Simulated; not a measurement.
# Ag2Li4IPb, PBE: a self-consistent calculation at fixed positions

Program: an electronic-structure code (development build), plane waves with its own PAW datasets. The cell is a crystal's, with a point defect. It was generated, and needn't be a real material.

## Input

Lengths are in Å, energies in eV and positions fractional. Keys for the starting density, mixing and convergence are left out.

```yaml
crystal:
  lattice:
    - [-3.627213, 6.752362, 3.361928]
    - [3.300506, -0.07946, 3.194141]
    - [3.379354, 3.331405, -0.158308]
  atoms:
    - { symbol: Ag, position: [0.389814, 0.221502, 0.745457] }
    - { symbol: Ag, position: [0.869532, 0.600451, 0.775791] }
    - { symbol: Li, position: [0.122901, 0.349574, 0.290139] }
    - { symbol: Li, position: [0.600554, 0.910761, 0.265452] }
    - { symbol: I, position: [0.030042, 0.004859, 0.96368] }
    - { symbol: Pb, position: [0.487197, 0.45549, 0.001355] }
    - { symbol: Li, position: [0.240933, 0.72236, 0.519684] }
    - { symbol: Li, position: [0.755002, 0.334638, 0.422541] }
kpoints:
  mp_grid: { grid: [3, 5, 5], shift: [0.0, 0.5, 0.0] }
magnetization:
  spin_polarized: false
scf:
  occupations: { method: fermi_dirac }
  lower_state_search: "off"
hamiltonian:
  pseudopotentials: { kind: paw }
  xc: pbe
basis:
  ecutwfc: 420
```

## Result

- Free energy: -35418.2398 eV per cell, -4427.2800 eV per atom (its zero depends on the PAW datasets)
- Energy extrapolated to zero smearing: -35418.1891 eV per cell
- Valence electrons: 81
- k-points at the start of the run: 38
- Spin: not polarised

Electrons near each atom are the smooth valence density's integral over a sphere (radii in Å: Ag 1.40, Li 1.40, I 1.40, Pb 1.40). The spheres may overlap, only waves up to 11 Å⁻¹ are summed, and the values aren't ionic charges.

| Atom | Electrons |
|---|---|
| Ag 1 | 18.42 |
| Ag 2 | 18.06 |
| Li 3 | 2.70 |
| Li 4 | 2.69 |
| I 5 | 15.13 |
| Pb 6 | 12.41 |
| Li 7 | 2.65 |
| Li 8 | 2.60 |

Long-wave Fourier components of the smooth valence density, as its integral over the cell times exp(-iG·r), in electrons:

| h k l | d, Å | Re | Im |
|---|---|---|---|
| 1 0 0 | 7.968 | 1.01 | -2.56 |
| 1 0 1 | 4.090 | 4.11 | 1.15 |
| 0 1 1 | 3.985 | 6.58 | -7.84 |
| 2 0 0 | 3.984 | 19.2 | 22.3 |
| 0 0 1 | 3.979 | 18.8 | 27.4 |
| 0 1 0 | 3.966 | -7.20 | -9.17 |
| 1 -1 0 | 3.855 | 22.1 | -27.8 |
| 1 1 1 | 3.736 | 8.27 | -18.5 |
| 1 -1 -1 | 3.414 | -6.95 | -13.9 |
| 2 0 1 | 3.372 | -7.92 | 3.83 |
| 1 1 0 | 3.308 | -5.50 | 5.90 |
| 1 0 -1 | 3.194 | 3.34 | -1.73 |
| 2 -1 0 | 3.124 | 0.39 | -8.48 |
| 2 1 1 | 2.990 | 12.0 | -0.75 |

This state isn't known to be the ground state.
